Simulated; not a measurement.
# Pd4AgCe, a composed functional: a self-consistent calculation at fixed positions

Program: an electronic-structure code (development build), plane waves with its own PAW datasets. The cell is a crystal's, with a point defect. It was generated, and needn't be a real material.

## Input

Lengths are in Å, energies in eV and positions fractional. Keys for the starting density, mixing and convergence are left out.

```yaml
crystal:
  lattice:
    - [-0.015741, 3.552918, 3.564939]
    - [3.544664, -0.01031, 3.559509]
    - [3.545463, 3.548287, -0.011109]
  atoms:
    - { symbol: Pd, position: [0.63624, 0.63382, 0.621969] }
    - { symbol: Ag, position: [0.109184, 0.647736, 0.630144] }
    - { symbol: Pd, position: [0.612364, 0.635473, 0.121473] }
    - { symbol: Pd, position: [0.645711, 0.128781, 0.60551] }
    - { symbol: Ce, position: [0.263826, 0.254392, 0.236194] }
    - { symbol: Pd, position: [0.016529, 0.990305, 0.993368] }
kpoints:
  mp_grid: { grid: [3, 3, 3], shift: [0, 0, 0] }
magnetization:
  spin_polarized: false
scf:
  occupations: { method: fermi_dirac }
hamiltonian:
  pseudopotentials: { kind: paw }
  xc:
    exchange: pbe
    correlation: pbe
    exx: [{ coeff: 0.237, omega: 0.434 }, { coeff: 0.119 }]
basis:
  ecutwfc: 420
```

## Result

The hybrid ran on the mesh above. Its free energy and density were then corrected to a 5×5×5 mesh, by adding the change that a PBE run showed between the two meshes.

- Free energy: -42071.9144 eV per cell, -7011.9857 eV per atom (its zero depends on the PAW datasets)
- Valence electrons: 103
- k-points at the start of the run: 14
- Spin: not polarised

Electrons near each atom are the smooth valence density's integral over a sphere (radii in Å: Pd 1.40, Ag 1.40, Ce 1.40). The spheres may overlap, only waves up to 11 Å⁻¹ are summed, and the values aren't ionic charges.

| Atom | Electrons |
|---|---|
| Pd 1 | 17.88 |
| Ag 2 | 18.78 |
| Pd 3 | 17.87 |
| Pd 4 | 17.88 |
| Ce 5 | 9.38 |
| Pd 6 | 17.41 |

Long-wave Fourier components of the smooth valence density, as its integral over the cell times exp(-iG·r), in electrons:

| h k l | d, Å | Re | Im |
|---|---|---|---|
| 1 0 0 | 4.119 | -3.50 | 13.2 |
| 0 0 1 | 4.112 | -6.68 | 13.5 |
| 0 1 0 | 4.111 | -4.08 | 17.1 |
| 1 1 1 | 4.095 | -6.01 | -14.1 |
| 1 1 0 | 3.568 | 8.61 | 0.97 |
| 1 0 1 | 3.556 | 4.35 | 0.03 |
| 0 1 1 | 3.553 | 3.72 | 0.22 |
| 1 0 -1 | 2.523 | 11.6 | -7.37 |
| 0 1 -1 | 2.521 | 14.0 | 0.24 |
| 1 -1 0 | 2.519 | 12.1 | -2.10 |
| 2 1 1 | 2.517 | 11.9 | -0.36 |
| 1 2 1 | 2.512 | 13.7 | -0.08 |
| 1 1 2 | 2.508 | 13.8 | 0.60 |
| 1 1 -1 | 2.153 | 19.2 | -15.5 |

This state isn't known to be the ground state.
